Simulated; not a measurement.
# Co6B4U2, PBE: a self-consistent calculation at fixed positions

Program: an electronic-structure code (development build), plane waves with its own PAW datasets. The cell matches entry 1510626 of the Crystallography Open Database, at 1.009 times its volume per atom.

## Input

Lengths are in Å, energies in eV and positions fractional. Keys for the starting density, mixing and convergence are left out.

```yaml
crystal:
  lattice:
    - [4.97145886, 0.0, 0.0]
    - [-2.48572943, 4.30540776, 0.0]
    - [0.0, 0.0, 6.16316449]
  atoms:
    - { symbol: Co, position: [0.5, 0.0, 0.25], spin: 3.0 }
    - { symbol: Co, position: [0.5, 0.0, 0.75], spin: -3.0 }
    - { symbol: Co, position: [0.5, 0.5, 0.25], spin: 3.0 }
    - { symbol: Co, position: [0.5, 0.5, 0.75], spin: -3.0 }
    - { symbol: Co, position: [0.0, 0.5, 0.25], spin: 3.0 }
    - { symbol: Co, position: [0.0, 0.5, 0.75], spin: -3.0 }
    - { symbol: B, position: [0.3333, 0.6667, 0.0], spin: 0.0 }
    - { symbol: B, position: [0.3333, 0.6667, 0.5], spin: 0.0 }
    - { symbol: B, position: [0.6666, 0.3333, 0.0], spin: 0.0 }
    - { symbol: B, position: [0.6666, 0.3333, 0.5], spin: 0.0 }
    - { symbol: U, position: [0.0, 0.0, 0.0], spin: 2.0 }
    - { symbol: U, position: [0.0, 0.0, 0.5], spin: -2.0 }
kpoints:
  mp_grid: { grid: [4, 4, 3], shift: [0.0, 0.0, 0.0] }
magnetization:
  spin_polarized: true
scf:
  occupations: { method: fermi_dirac, width: 0.0789 }
hamiltonian:
  pseudopotentials: { kind: paw }
  xc: pbe
basis:
  ecutwfc: 420
```

## Result

- Free energy: -59566.8789 eV per cell, -4963.9066 eV per atom (its zero depends on the PAW datasets)
- Energy extrapolated to zero smearing: -59566.7479 eV per cell
- Valence electrons: 142
- k-points at the start of the run: 17
- Spin: collinear
- Total spin moment of the cell: about 2.9 μB

Electrons near each atom are the smooth valence density's integral over a sphere (radii in Å: Co 1.39, B 1.15, U 1.40). The spheres may overlap, only waves up to 11 Å⁻¹ are summed, and the values aren't ionic charges. The spin moments are the program's own, from other spheres that don't overlap.

| Atom | Electrons | Spin moment, μB |
|---|---|---|
| Co 1 | 17.46 | -0.03 |
| Co 2 | 17.46 | -0.03 |
| Co 3 | 17.46 | -0.03 |
| Co 4 | 17.46 | -0.03 |
| Co 5 | 17.46 | -0.03 |
| Co 6 | 17.46 | -0.03 |
| B 7 | 2.99 | 0.00 |
| B 8 | 2.99 | 0.00 |
| B 9 | 2.99 | 0.00 |
| B 10 | 2.99 | 0.00 |
| U 11 | 10.99 | 1.28 |
| U 12 | 10.99 | 1.28 |

Long-wave Fourier components of the smooth valence density, as the integral over the cell of the density times exp(-iG·r), in electrons:

| h k l | d, Å | Re | Im |
|---|---|---|---|
| 1 0 0 | 4.305 | -15.9 | 0.00 |
| 1 -1 0 | 4.305 | -15.9 | 0.00 |
| 0 1 0 | 4.305 | -15.9 | 0.00 |
| 0 0 2 | 3.082 | -59.7 | 0.00 |
| 1 0 2 | 2.506 | 28.2 | 0.00 |
| 1 0 -2 | 2.506 | 28.2 | 0.00 |
| 1 -1 2 | 2.506 | 28.2 | 0.00 |
| 1 -1 -2 | 2.506 | 28.2 | 0.00 |
| 0 1 2 | 2.506 | 28.2 | 0.00 |
| 0 1 -2 | 2.506 | 28.2 | 0.00 |
| 2 -1 0 | 2.486 | -11.4 | 0.00 |
| 1 1 0 | 2.486 | -11.4 | 0.00 |
| 1 -2 0 | 2.486 | -11.4 | 0.00 |
| 2 0 0 | 2.153 | 64.6 | 0.00 |

This state isn't known to be the ground state. An open f shell has many self-consistent states, and a run often ends in a higher one.
